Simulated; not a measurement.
# C3ONH7, a composed functional: a self-consistent calculation at fixed positions

Program: an electronic-structure code (development build), plane waves with its own PAW datasets. The system is an isolated atom, molecule or cluster in a periodic box.

## Input

Lengths are in Å, energies in eV and positions fractional. Keys for the starting density, mixing and convergence are left out.

```yaml
crystal:
  lattice:
    - [15.827853, 0.0, 0.0]
    - [0.0, 14.52017, 0.0]
    - [0.0, 0.0, 15.439903]
  atoms:
    - { symbol: C, position: [0.566790422, 0.531011204, 0.457744861] }
    - { symbol: C, position: [0.573341779, 0.463846457, 0.537519133] }
    - { symbol: O, position: [0.510765887, 0.49061548, 0.614269764] }
    - { symbol: C, position: [0.479331163, 0.512388295, 0.407418472] }
    - { symbol: "N", position: [0.422498957, 0.558132187, 0.424303988] }
    - { symbol: H, position: [0.558210076, 0.602757193, 0.485015335] }
    - { symbol: H, position: [0.615160302, 0.530909026, 0.417193915] }
    - { symbol: H, position: [0.560546199, 0.397242807, 0.511411303] }
    - { symbol: H, position: [0.635577023, 0.468005762, 0.554977625] }
    - { symbol: H, position: [0.535342155, 0.551700514, 0.626420389] }
    - { symbol: H, position: [0.479272245, 0.448732323, 0.373579611] }
    - { symbol: H, position: [0.364422977, 0.545292579, 0.380897007] }
kpoints:
  mp_grid: { grid: [1, 1, 1], shift: [0, 0, 0] }
magnetization:
  spin_polarized: false
scf:
  occupations: { method: fixed }
hamiltonian:
  pseudopotentials: { kind: paw }
  xc: { preset: r2scan0, exx: 0.205 }
basis:
  ecutwfc: 500
```

## Result

- Free energy: -1816.7011 eV per cell, -151.3918 eV per atom (its zero depends on the PAW datasets)
- Valence electrons: 30
- k-points at the start of the run: 1
- Spin: not polarised

Electrons near each atom are the smooth valence density's integral over a sphere (radii in Å: C 1.06, O 0.95, N 1.02, H 0.66). The spheres may overlap, only waves up to 11 Å⁻¹ are summed, and the values aren't ionic charges.

| Atom | Electrons |
|---|---|
| C 1 | 4.60 |
| C 2 | 4.50 |
| O 3 | 5.81 |
| C 4 | 5.18 |
| N 5 | 5.56 |
| H 6 | 0.83 |
| H 7 | 1.02 |
| H 8 | 0.92 |
| H 9 | 0.98 |
| H 10 | 1.02 |
| H 11 | 0.92 |
| H 12 | 0.76 |

Long-wave Fourier components of the smooth valence density, as its integral over the cell times exp(-iG·r), in electrons:

| h k l | d, Å | Re | Im |
|---|---|---|---|
| 1 0 0 | 15.828 | -27.1 | 2.24 |
| 0 0 1 | 15.440 | -25.5 | -1.31 |
| 0 1 0 | 14.520 | -28.3 | 1.89 |
| 1 0 1 | 11.052 | 20.8 | -1.53 |
| 1 0 -1 | 11.052 | 25.1 | -3.18 |
| 1 1 0 | 10.700 | 26.7 | -3.75 |
| 1 -1 0 | 10.700 | 24.5 | -0.55 |
| 0 1 1 | 10.578 | 25.7 | -0.58 |
| 0 1 -1 | 10.578 | 22.3 | -2.72 |
| 1 1 1 | 8.794 | -22.1 | 2.84 |
| 1 1 -1 | 8.794 | -23.2 | 4.48 |
| 1 -1 1 | 8.794 | -17.2 | 0.41 |
| 1 -1 -1 | 8.794 | -24.1 | 1.25 |
| 2 0 0 | 7.914 | 19.7 | -3.72 |

This state isn't known to be the ground state.
